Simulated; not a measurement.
# F6Na2Ni, r2SCAN: a self-consistent calculation at fixed positions

Program: an electronic-structure code (development build), plane waves with its own PAW datasets. The cell is a known structure type with other elements put in, then strained and with its atoms displaced. It was generated, and needn't be a real material.

## Input

Lengths are in Å, energies in eV and positions fractional. Keys for the starting density, mixing and convergence are left out.

```yaml
crystal:
  lattice:
    - [5.259166, 0.034718, 0.029241]
    - [-2.599516, 4.471789, 0.002533]
    - [0.023491, 0.015913, 4.202876]
  atoms:
    - { symbol: F, position: [0.154841, 0.815204, 0.226636] }
    - { symbol: F, position: [0.185805, 0.316299, 0.242058] }
    - { symbol: F, position: [0.694237, 0.873418, 0.257797] }
    - { symbol: F, position: [0.798791, 0.153382, 0.75818] }
    - { symbol: F, position: [0.33794, 0.154932, 0.787539] }
    - { symbol: F, position: [0.804098, 0.632152, 0.738241] }
    - { symbol: Na, position: [0.315203, 0.622778, 0.733158] }
    - { symbol: Na, position: [0.6553, 0.324608, 0.275732] }
    - { symbol: Ni, position: [0.035403, 0.050834, 0.952809] }
kpoints:
  mp_grid: { grid: [4, 4, 4], shift: [0.0, 0.0, 0.5] }
magnetization:
  spin_polarized: false
scf:
  occupations: { method: cold, width: 0.0218 }
  lower_state_search: "off"
hamiltonian:
  pseudopotentials: { kind: paw }
  xc: r2scan
basis:
  ecutwfc: 500
```

## Result

- Free energy: -13681.8737 eV per cell, -1520.2082 eV per atom (its zero depends on the PAW datasets)
- Energy extrapolated to zero smearing: -13681.8737 eV per cell
- Valence electrons: 78
- k-points at the start of the run: 32
- Spin: not polarised

Electrons near each atom are the smooth valence density's integral over a sphere (radii in Å: F 0.96, Na 1.40, Ni 1.38). The spheres may overlap, only waves up to 11 Å⁻¹ are summed, and the values aren't ionic charges.

| Atom | Electrons |
|---|---|
| F 1 | 6.64 |
| F 2 | 6.76 |
| F 3 | 6.66 |
| F 4 | 6.71 |
| F 5 | 6.91 |
| F 6 | 6.65 |
| Na 7 | 8.21 |
| Na 8 | 8.24 |
| Ni 9 | 19.79 |

Long-wave Fourier components of the smooth valence density, as the integral over the cell of the density times exp(-iG·r), in electrons:

| h k l | d, Å | Re | Im |
|---|---|---|---|
| 1 0 0 | 4.564 | 12.3 | -2.40 |
| 1 -1 0 | 4.511 | 14.2 | 0.55 |
| 0 1 0 | 4.489 | 12.9 | -7.33 |
| 0 0 1 | 4.203 | 14.6 | 4.19 |
| 1 0 1 | 3.112 | 15.5 | -3.26 |
| 1 -1 1 | 3.084 | 10.7 | 3.21 |
| 0 1 1 | 3.079 | 13.8 | -4.38 |
| 1 0 -1 | 3.071 | 11.0 | -7.75 |
| 1 -1 -1 | 3.066 | 15.9 | -2.74 |
| 0 1 -1 | 3.057 | 14.7 | -5.31 |
| 2 -1 0 | 2.629 | 14.7 | -3.06 |
| 1 1 0 | 2.616 | 13.0 | -0.90 |
| 1 -2 0 | 2.586 | 13.2 | 6.29 |
| 2 0 0 | 2.282 | -13.4 | -6.91 |

This state isn't known to be the ground state. Spin polarisation was switched off, and a magnetic state may lie much lower.
